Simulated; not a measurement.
# Ni4Sn2Mn2, PBE: a self-consistent calculation at fixed positions

Program: an electronic-structure code (development build), plane waves with its own PAW datasets. The cell is disordered. It was generated, and needn't be a real material.

## Input

Lengths are in Å, energies in eV and positions fractional. Keys for the starting density, mixing and convergence are left out.

```yaml
crystal:
  lattice:
    - [5.175254, 0.200691, -0.12489]
    - [0.123839, 4.977048, -0.052146]
    - [0.511779, -0.28181, 4.433534]
  atoms:
    - { symbol: Ni, position: [0.545728, 0.646559, 0.428993] }
    - { symbol: Ni, position: [0.40201, 0.495576, 0.960169] }
    - { symbol: Ni, position: [0.517081, 0.152012, 0.472221] }
    - { symbol: Ni, position: [0.050779, 0.842914, 0.603518] }
    - { symbol: Sn, position: [0.169474, 0.110689, 0.126146] }
    - { symbol: Sn, position: [0.05669, 0.344688, 0.646327] }
    - { symbol: Mn, position: [0.947922, 0.671565, 0.103648] }
    - { symbol: Mn, position: [0.71329, 0.09944, 0.948459] }
kpoints:
  mp_grid: { grid: [4, 4, 4], shift: [0.0, 0.5, 0.5] }
magnetization:
  spin_polarized: false
scf:
  occupations: { method: fermi_dirac }
  lower_state_search: "off"
hamiltonian:
  pseudopotentials: { kind: paw }
  xc: pbe
basis:
  ecutwfc: 420
```

## Result

- Free energy: -43199.2925 eV per cell, -5399.9116 eV per atom (its zero depends on the PAW datasets)
- Energy extrapolated to zero smearing: -43199.0553 eV per cell
- Valence electrons: 130
- k-points at the start of the run: 32
- Spin: not polarised

Electrons near each atom are the smooth valence density's integral over a sphere (radii in Å: Ni 1.38, Sn 1.40, Mn 1.40). The spheres may overlap, only waves up to 11 Å⁻¹ are summed, and the values aren't ionic charges.

| Atom | Electrons |
|---|---|
| Ni 1 | 17.50 |
| Ni 2 | 17.82 |
| Ni 3 | 17.77 |
| Ni 4 | 17.90 |
| Sn 5 | 12.79 |
| Sn 6 | 12.86 |
| Mn 7 | 14.74 |
| Mn 8 | 14.66 |

Long-wave Fourier components of the smooth valence density, as its integral over the cell times exp(-iG·r), in electrons:

| h k l | d, Å | Re | Im |
|---|---|---|---|
| 1 0 0 | 5.148 | -4.05 | -4.98 |
| 0 1 0 | 4.954 | -0.97 | 0.16 |
| 0 0 1 | 4.441 | -4.04 | 1.17 |
| 1 1 0 | 3.702 | 8.00 | 21.1 |
| 1 0 1 | 3.529 | 10.8 | 10.3 |
| 1 -1 0 | 3.450 | 13.9 | -6.42 |
| 0 1 -1 | 3.441 | -14.0 | -7.30 |
| 1 0 -1 | 3.218 | 5.67 | -10.1 |
| 0 1 1 | 3.188 | -2.93 | -5.64 |
| 1 -1 1 | 2.891 | -3.99 | 5.51 |
| 1 1 1 | 2.857 | -6.18 | 22.4 |
| 1 1 -1 | 2.831 | 15.6 | 2.91 |
| 1 -1 -1 | 2.584 | 11.9 | 17.2 |
| 2 0 0 | 2.574 | 37.6 | -14.1 |

This state isn't known to be the ground state.
